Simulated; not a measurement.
# La2Rb2O4, r2SCAN: a self-consistent calculation at fixed positions

Program: an electronic-structure code (development build), plane waves with its own PAW datasets. The cell is a slab in vacuum. It was generated, and needn't be a real material.

## Input

Lengths are in Å, energies in eV and positions fractional. Keys for the starting density, mixing and convergence are left out.

```yaml
crystal:
  lattice:
    - [3.728305, 0.0, 0.0]
    - [-1.846607, -3.224589, 0.0]
    - [0.0, 0.0, 23.608126]
  atoms:
    - { symbol: La, position: [0.575425, 0.346899, 0.083699] }
    - { symbol: La, position: [0.926256, 0.006898, 0.357434] }
    - { symbol: Rb, position: [0.289808, 0.714164, 0.227111] }
    - { symbol: Rb, position: [0.63444, 0.452161, 0.497822] }
    - { symbol: O, position: [0.936823, 0.032321, 0.130803] }
    - { symbol: O, position: [0.269567, 0.701317, 0.40202] }
    - { symbol: O, position: [0.294646, 0.723968, 0.040008] }
    - { symbol: O, position: [0.610069, 0.364704, 0.318402] }
kpoints:
  mp_grid: { grid: [6, 6, 1], shift: [0.5, 0.0, 0.0] }
magnetization:
  spin_polarized: false
scf:
  occupations: { method: fermi_dirac, width: 0.0556 }
  lower_state_search: "off"
hamiltonian:
  pseudopotentials: { kind: paw }
  xc: r2scan
basis:
  ecutwfc: 500
```

## Result

- Free energy: -21368.7698 eV per cell, -2671.0962 eV per atom (its zero depends on the PAW datasets)
- Energy extrapolated to zero smearing: -21368.7424 eV per cell
- Valence electrons: 64
- k-points at the start of the run: 18
- Spin: not polarised

Electrons near each atom are the smooth valence density's integral over a sphere (radii in Å: La 1.40, Rb 1.40, O 0.95). The spheres may overlap, only waves up to 11 Å⁻¹ are summed, and the values aren't ionic charges.

| Atom | Electrons |
|---|---|
| La 1 | 8.34 |
| La 2 | 8.43 |
| Rb 3 | 7.48 |
| Rb 4 | 7.47 |
| O 5 | 5.66 |
| O 6 | 5.68 |
| O 7 | 5.62 |
| O 8 | 5.73 |

Long-wave Fourier components of the smooth valence density, as its integral over the cell times exp(-iG·r), in electrons:

| h k l | d, Å | Re | Im |
|---|---|---|---|
| 0 0 1 | 23.608 | -2.39 | -37.5 |
| 0 0 2 | 11.804 | 6.05 | 0.37 |
| 0 0 3 | 7.869 | 4.30 | -18.4 |
| 0 0 4 | 5.902 | -6.74 | -12.2 |
| 0 0 5 | 4.722 | -7.09 | 0.40 |
| 0 0 6 | 3.935 | 1.09 | -8.13 |
| 0 0 7 | 3.373 | -11.8 | 2.03 |
| 1 0 0 | 3.235 | -5.33 | -1.40 |
| 0 1 0 | 3.225 | -4.10 | 3.96 |
| 1 -1 0 | 3.220 | -2.24 | -2.35 |
| 1 0 1 | 3.205 | -0.80 | -3.20 |
| 1 0 -1 | 3.205 | 2.07 | -4.82 |
| 0 1 1 | 3.195 | 6.28 | -0.11 |
| 0 1 -1 | 3.195 | 1.96 | 1.25 |

This state isn't known to be the ground state.
